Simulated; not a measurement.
# Rh4Fe4, PBE: a self-consistent calculation at fixed positions

Program: an electronic-structure code (development build), plane waves with its own PAW datasets. The cell is strained, with displaced atoms. It was generated, and needn't be a real material.

## Input

Lengths are in Å, energies in eV and positions fractional. Keys for the starting density, mixing and convergence are left out.

```yaml
crystal:
  lattice:
    - [3.113894, 2.943768, -3.034901]
    - [-3.006391, 2.931687, 3.130324]
    - [3.049161, 0.101463, 3.071632]
  atoms:
    - { symbol: Rh, position: [0.23806, 0.24398, 0.530665] }
    - { symbol: Rh, position: [0.748048, 0.748915, 0.537471] }
    - { symbol: Rh, position: [0.513902, 0.031549, 0.967688] }
    - { symbol: Rh, position: [0.038168, 0.530184, 0.978326] }
    - { symbol: Fe, position: [0.015834, 0.087301, 0.000223] }
    - { symbol: Fe, position: [0.535831, 0.490703, 0.049565] }
    - { symbol: Fe, position: [0.769694, 0.309386, 0.431972] }
    - { symbol: Fe, position: [0.235415, 0.780219, 0.492149] }
kpoints:
  mp_grid: { grid: [4, 4, 4], shift: [0.5, 0.5, 0.5] }
magnetization:
  spin_polarized: false
scf:
  occupations: { method: fermi_dirac, width: 0.0492 }
  lower_state_search: "off"
hamiltonian:
  pseudopotentials: { kind: paw }
  xc: pbe
basis:
  ecutwfc: 420
```

## Result

- Free energy: -43529.2551 eV per cell, -5441.1569 eV per atom (its zero depends on the PAW datasets)
- Energy extrapolated to zero smearing: -43529.1563 eV per cell
- Valence electrons: 132
- k-points at the start of the run: 32
- Spin: not polarised

Electrons near each atom are the smooth valence density's integral over a sphere (radii in Å: Rh 1.40, Fe 1.40). The spheres may overlap, only waves up to 11 Å⁻¹ are summed, and the values aren't ionic charges.

| Atom | Electrons |
|---|---|
| Rh 1 | 16.37 |
| Rh 2 | 16.23 |
| Rh 3 | 16.25 |
| Rh 4 | 16.42 |
| Fe 5 | 15.98 |
| Fe 6 | 15.83 |
| Fe 7 | 15.88 |
| Fe 8 | 15.77 |

Long-wave Fourier components of the smooth valence density, as the integral over the cell of the density times exp(-iG·r), in electrons:

| h k l | d, Å | Re | Im |
|---|---|---|---|
| 1 0 0 | 4.871 | 3.79 | -0.39 |
| 0 1 0 | 4.857 | -4.05 | -7.46 |
| 1 -1 0 | 4.343 | -0.84 | -5.24 |
| 0 0 1 | 4.324 | 0.79 | -0.15 |
| 0 1 1 | 3.302 | -4.55 | -2.38 |
| 1 0 1 | 3.292 | 2.35 | 3.07 |
| 1 0 -1 | 3.178 | -7.24 | -1.39 |
| 0 1 -1 | 3.162 | 4.56 | -14.4 |
| 1 -1 -1 | 3.076 | 1.94 | 3.95 |
| 1 -1 1 | 3.053 | -2.50 | 9.43 |
| 1 1 0 | 2.935 | 0.78 | -9.29 |
| 2 -1 0 | 2.600 | -0.51 | 11.0 |
| 1 -2 0 | 2.594 | -2.48 | 11.5 |
| 1 1 1 | 2.485 | -2.98 | -8.85 |

This state isn't known to be the ground state. Spin polarisation was switched off, and a magnetic state may lie much lower.
